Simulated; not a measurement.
# Ga2SiMn3Dy3, PBE: a self-consistent calculation at fixed positions

Program: an electronic-structure code (development build), plane waves with its own PAW datasets. The cell is strained, with displaced atoms. It was generated, and needn't be a real material.

## Input

Lengths are in Å, energies in eV and positions fractional. Keys for the starting density, mixing and convergence are left out.

```yaml
crystal:
  lattice:
    - [6.907091, -0.121648, -0.025691]
    - [-3.558896, 6.118275, -0.157291]
    - [-0.015685, -0.119938, 4.256766]
  atoms:
    - { symbol: Ga, position: [0.331153, 0.677974, 0.016367] }
    - { symbol: Ga, position: [0.657694, 0.331649, 0.944741] }
    - { symbol: Si, position: [0.008035, 0.991952, 0.486913] }
    - { symbol: Mn, position: [0.285328, 0.019865, 0.000672] }
    - { symbol: Mn, position: [0.727916, 0.720937, 0.045044] }
    - { symbol: Mn, position: [0.014684, 0.269432, 0.949491] }
    - { symbol: Dy, position: [0.565195, 0.047417, 0.510214] }
    - { symbol: Dy, position: [0.426739, 0.445396, 0.519323] }
    - { symbol: Dy, position: [0.006679, 0.567664, 0.504758] }
kpoints:
  mp_grid: { grid: [3, 3, 4], shift: [0.5, 0.0, 0.5] }
magnetization:
  spin_polarized: false
scf:
  occupations: { method: fermi_dirac }
  lower_state_search: "off"
hamiltonian:
  pseudopotentials: { kind: paw }
  xc: pbe
basis:
  ecutwfc: 420
```

## Result

- Free energy: -51701.8008 eV per cell, -5744.6445 eV per atom (its zero depends on the PAW datasets)
- Energy extrapolated to zero smearing: -51700.6336 eV per cell
- Valence electrons: 135
- k-points at the start of the run: 18
- Spin: not polarised

Electrons near each atom are the smooth valence density's integral over a sphere (radii in Å: Ga 1.40, Si 1.40, Mn 1.40, Dy 1.40). The spheres may overlap, only waves up to 11 Å⁻¹ are summed, and the values aren't ionic charges.

| Atom | Electrons |
|---|---|
| Ga 1 | 12.26 |
| Ga 2 | 12.47 |
| Si 3 | 3.10 |
| Mn 4 | 14.37 |
| Mn 5 | 14.28 |
| Mn 6 | 14.24 |
| Dy 7 | 18.07 |
| Dy 8 | 17.97 |
| Dy 9 | 17.95 |

Long-wave Fourier components of the smooth valence density, as its integral over the cell times exp(-iG·r), in electrons:

| h k l | d, Å | Re | Im |
|---|---|---|---|
| 1 -1 0 | 6.089 | -13.6 | -4.20 |
| 0 1 0 | 6.047 | -14.2 | -5.15 |
| 1 0 0 | 5.907 | -14.7 | -3.15 |
| 0 0 1 | 4.252 | 8.23 | 6.10 |
| 0 1 -1 | 3.574 | -1.28 | 4.71 |
| 1 -2 0 | 3.536 | -10.2 | -12.0 |
| 1 -1 1 | 3.520 | 11.0 | -3.02 |
| 1 0 -1 | 3.510 | 6.38 | -1.42 |
| 1 -1 -1 | 3.453 | 11.0 | 5.01 |
| 2 -1 0 | 3.452 | -2.76 | 8.69 |
| 1 1 0 | 3.429 | -9.24 | 0.18 |
| 1 0 1 | 3.394 | 6.56 | -0.23 |
| 0 1 1 | 3.389 | 20.9 | -0.11 |
| 2 -2 0 | 3.045 | 16.4 | 8.19 |

This state isn't known to be the ground state.
